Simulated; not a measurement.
# F6TiRb2Cr, LDA: a self-consistent calculation at fixed positions

Program: an electronic-structure code (development build), plane waves with its own PAW datasets. The cell is a known structure type with other elements put in, then strained and with its atoms displaced. It was generated, and needn't be a real material.

## Input

Lengths are in Å, energies in eV and positions fractional. Keys for the starting density, mixing and convergence are left out.

```yaml
crystal:
  lattice:
    - [-0.105114, 4.112799, 4.252121]
    - [4.030583, -0.003983, 4.15099]
    - [4.164395, 4.14548, -0.137794]
  atoms:
    - { symbol: F, position: [0.775869, 0.225574, 0.210798] }
    - { symbol: F, position: [0.21988, 0.771663, 0.224198] }
    - { symbol: F, position: [0.229221, 0.755918, 0.793305] }
    - { symbol: F, position: [0.772824, 0.225567, 0.779699] }
    - { symbol: F, position: [0.220323, 0.219161, 0.761245] }
    - { symbol: F, position: [0.789835, 0.803656, 0.202645] }
    - { symbol: Ti, position: [0.010727, 0.997456, 0.994297] }
    - { symbol: Rb, position: [0.247722, 0.243473, 0.238625] }
    - { symbol: Rb, position: [0.760506, 0.750487, 0.71954] }
    - { symbol: Cr, position: [0.487126, 0.525175, 0.49687] }
kpoints:
  mp_grid: { grid: [4, 4, 4], shift: [0.5, 0.0, 0.5] }
magnetization:
  spin_polarized: false
scf:
  occupations: { method: cold, width: 0.0659 }
  lower_state_search: "off"
hamiltonian:
  pseudopotentials: { kind: paw }
  xc: lda
total_charge: -1
basis:
  ecutwfc: 420
```

## Result

- Free energy: -16872.7751 eV per cell, -1687.2775 eV per atom (its zero depends on the PAW datasets)
- Energy extrapolated to zero smearing: -16872.7723 eV per cell
- Valence electrons: 87
- k-points at the start of the run: 32
- Spin: not polarised

Electrons near each atom are the smooth valence density's integral over a sphere (radii in Å: F 0.96, Ti 1.40, Rb 1.40, Cr 1.40). The spheres may overlap, only waves up to 11 Å⁻¹ are summed, and the values aren't ionic charges.

| Atom | Electrons |
|---|---|
| F 1 | 6.75 |
| F 2 | 6.77 |
| F 3 | 6.76 |
| F 4 | 6.74 |
| F 5 | 6.75 |
| F 6 | 6.78 |
| Ti 7 | 13.41 |
| Rb 8 | 7.52 |
| Rb 9 | 7.52 |
| Cr 10 | 13.12 |

Long-wave Fourier components of the smooth valence density, as its integral over the cell times exp(-iG·r), in electrons:

| h k l | d, Å | Re | Im |
|---|---|---|---|
| 0 0 1 | 4.944 | 4.74 | 0.20 |
| 1 0 0 | 4.893 | 4.98 | -1.66 |
| 0 1 0 | 4.740 | 4.53 | 1.85 |
| 1 1 1 | 4.735 | 6.56 | 0.72 |
| 1 1 0 | 4.265 | 22.4 | 0.78 |
| 0 1 1 | 4.145 | 21.8 | -2.90 |
| 1 0 1 | 4.131 | 21.6 | 0.18 |
| 1 0 -1 | 3.061 | 16.2 | 0.40 |
| 0 1 -1 | 2.980 | 15.5 | -0.41 |
| 2 1 1 | 2.955 | 16.0 | 0.34 |
| 1 1 2 | 2.936 | 15.4 | 2.90 |
| 1 -1 0 | 2.916 | 14.3 | 2.34 |
| 1 2 1 | 2.892 | 15.4 | -0.90 |
| 1 1 -1 | 2.607 | -2.67 | 1.76 |

This state isn't known to be the ground state.
